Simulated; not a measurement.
# Ru4Ge4Lu4, a composed functional: a self-consistent calculation at fixed positions

Program: an electronic-structure code (development build), plane waves with its own PAW datasets. The cell is strained, with displaced atoms. It was generated, and needn't be a real material.

## Input

Lengths are in Å, energies in eV and positions fractional. Keys for the starting density, mixing and convergence are left out.

```yaml
crystal:
  lattice:
    - [6.982107, -0.033783, 0.021113]
    - [-0.020941, 4.304842, 0.013213]
    - [0.022447, 0.022662, 7.387637]
  atoms:
    - { symbol: Ru, position: [0.149014, 0.243345, 0.571568] }
    - { symbol: Ru, position: [0.33636, 0.735371, 0.058031] }
    - { symbol: Ru, position: [0.64482, 0.301121, 0.951156] }
    - { symbol: Ru, position: [0.841538, 0.75976, 0.435297] }
    - { symbol: Ge, position: [0.786945, 0.250483, 0.623599] }
    - { symbol: Ge, position: [0.711858, 0.72444, 0.121176] }
    - { symbol: Ge, position: [0.285318, 0.248149, 0.872546] }
    - { symbol: Ge, position: [0.188723, 0.735355, 0.398987] }
    - { symbol: Lu, position: [0.496094, 0.280803, 0.301251] }
    - { symbol: Lu, position: [0.995095, 0.764797, 0.789196] }
    - { symbol: Lu, position: [0.98669, 0.263638, 0.191704] }
    - { symbol: Lu, position: [0.508429, 0.727838, 0.710677] }
kpoints:
  mp_grid: { grid: [3, 4, 3], shift: [0.5, 0.5, 0.0] }
magnetization:
  spin_polarized: false
scf:
  occupations: { method: fermi_dirac, width: 0.0179 }
  lower_state_search: "off"
hamiltonian:
  pseudopotentials: { kind: paw }
  xc: { exchange: r2scan, correlation: pbe }
basis:
  ecutwfc: 500
```

## Result

- Free energy: -99743.2259 eV per cell, -8311.9355 eV per atom (its zero depends on the PAW datasets)
- Energy extrapolated to zero smearing: -99743.2219 eV per cell
- Valence electrons: 220
- k-points at the start of the run: 18
- Spin: not polarised

Electrons near each atom are the smooth valence density's integral over a sphere (radii in Å: Ru 1.40, Ge 1.40, Lu 1.40). The spheres may overlap, only waves up to 11 Å⁻¹ are summed, and the values aren't ionic charges.

| Atom | Electrons |
|---|---|
| Ru 1 | 15.37 |
| Ru 2 | 15.22 |
| Ru 3 | 15.40 |
| Ru 4 | 15.34 |
| Ge 5 | 13.29 |
| Ge 6 | 13.49 |
| Ge 7 | 13.35 |
| Ge 8 | 13.32 |
| Lu 9 | 22.91 |
| Lu 10 | 22.97 |
| Lu 11 | 22.90 |
| Lu 12 | 22.94 |

Long-wave Fourier components of the smooth valence density, as its integral over the cell times exp(-iG·r), in electrons:

| h k l | d, Å | Re | Im |
|---|---|---|---|
| 0 0 1 | 7.387 | 0.68 | 2.89 |
| 1 0 0 | 6.982 | 1.97 | 3.35 |
| 1 0 1 | 5.090 | -9.79 | 0.65 |
| 1 0 -1 | 5.059 | -15.7 | 0.08 |
| 0 1 0 | 4.305 | -13.2 | 0.58 |
| 0 1 1 | 3.729 | -30.9 | 3.72 |
| 0 1 -1 | 3.709 | 22.3 | -6.79 |
| 0 0 2 | 3.694 | -26.9 | -3.51 |
| 1 -1 0 | 3.680 | 11.2 | -4.34 |
| 1 1 0 | 3.648 | 8.56 | -1.30 |
| 2 0 0 | 3.491 | 22.5 | -1.17 |
| 1 -1 -1 | 3.297 | -2.43 | -5.20 |
| 1 -1 1 | 3.291 | -3.96 | 4.87 |
| 1 1 1 | 3.282 | 7.14 | -7.50 |

This state isn't known to be the ground state.
